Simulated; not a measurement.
# Sn2S4N4C4, PBEsol: a self-consistent calculation at fixed positions

Program: an electronic-structure code (development build), plane waves with its own PAW datasets. The cell matches entry 7237580 of the Crystallography Open Database, at 0.996 times its volume per atom.

## Input

Lengths are in Å, energies in eV and positions fractional. Keys for the starting density, mixing and convergence are left out.

```yaml
crystal:
  lattice:
    - [4.87286, 0.0, 0.0]
    - [-0.318526, 5.653064, 0.0]
    - [-1.295225, -1.906579, 9.90666]
  atoms:
    - { symbol: Sn, position: [0.67838, 0.18264, 0.24364] }
    - { symbol: Sn, position: [0.32162, 0.81736, 0.75636] }
    - { symbol: S, position: [0.23741, 0.86145, 0.09592] }
    - { symbol: S, position: [0.76259, 0.13855, 0.90408] }
    - { symbol: S, position: [0.1209, 0.2832, 0.62518] }
    - { symbol: S, position: [0.8791, 0.7168, 0.37482] }
    - { symbol: "N", position: [0.3627, 0.4093, 0.15043] }
    - { symbol: "N", position: [0.6373, 0.5907, 0.84957] }
    - { symbol: "N", position: [0.4208, 0.2229, 0.40715] }
    - { symbol: "N", position: [0.5792, 0.7771, 0.59285] }
    - { symbol: C, position: [0.3161, 0.598, 0.12839] }
    - { symbol: C, position: [0.6839, 0.402, 0.87161] }
    - { symbol: C, position: [0.3003, 0.2494, 0.49937] }
    - { symbol: C, position: [0.6997, 0.7506, 0.50063] }
kpoints:
  mp_grid: { grid: [4, 3, 2], shift: [0.5, 0.0, 0.5] }
magnetization:
  spin_polarized: false
scf:
  occupations: { method: fermi_dirac }
  lower_state_search: "off"
hamiltonian:
  pseudopotentials: { kind: paw }
  xc: pbesol
basis:
  ecutwfc: 420
```

## Result

- Free energy: -17937.1377 eV per cell, -1281.2241 eV per atom (its zero depends on the PAW datasets)
- Energy extrapolated to zero smearing: -17937.1377 eV per cell
- Valence electrons: 88
- k-points at the start of the run: 12
- Spin: not polarised

Electrons near each atom are the smooth valence density's integral over a sphere (radii in Å: Sn 1.40, S 1.32, N 1.02, C 1.06). The spheres may overlap, only waves up to 11 Å⁻¹ are summed, and the values aren't ionic charges.

| Atom | Electrons |
|---|---|
| Sn 1 | 12.06 |
| Sn 2 | 12.06 |
| S 3 | 5.62 |
| S 4 | 5.62 |
| S 5 | 5.62 |
| S 6 | 5.62 |
| N 7 | 5.36 |
| N 8 | 5.36 |
| N 9 | 5.38 |
| N 10 | 5.38 |
| C 11 | 4.88 |
| C 12 | 4.88 |
| C 13 | 4.88 |
| C 14 | 4.88 |

Long-wave Fourier components of the smooth valence density, as its integral over the cell times exp(-iG·r), in electrons:

| h k l | d, Å | Re | Im |
|---|---|---|---|
| 0 0 1 | 9.907 | -2.41 | 0.00 |
| 0 1 0 | 5.551 | 2.20 | 0.00 |
| 0 1 -1 | 5.288 | 13.5 | 0.00 |
| 0 0 2 | 4.953 | -12.0 | 0.00 |
| 1 0 0 | 4.817 | -20.0 | 0.00 |
| 1 0 -1 | 4.592 | -7.95 | 0.00 |
| 0 1 1 | 4.494 | -18.4 | 0.00 |
| 1 0 1 | 4.112 | 5.74 | 0.00 |
| 0 1 -2 | 4.101 | -6.59 | 0.00 |
| 1 -1 0 | 3.794 | -6.30 | 0.00 |
| 1 0 -2 | 3.724 | 22.5 | 0.00 |
| 1 -1 1 | 3.566 | -15.9 | 0.00 |
| 1 1 -1 | 3.556 | -4.48 | 0.00 |
| 1 -1 -1 | 3.521 | -4.96 | 0.00 |

This state isn't known to be the ground state.
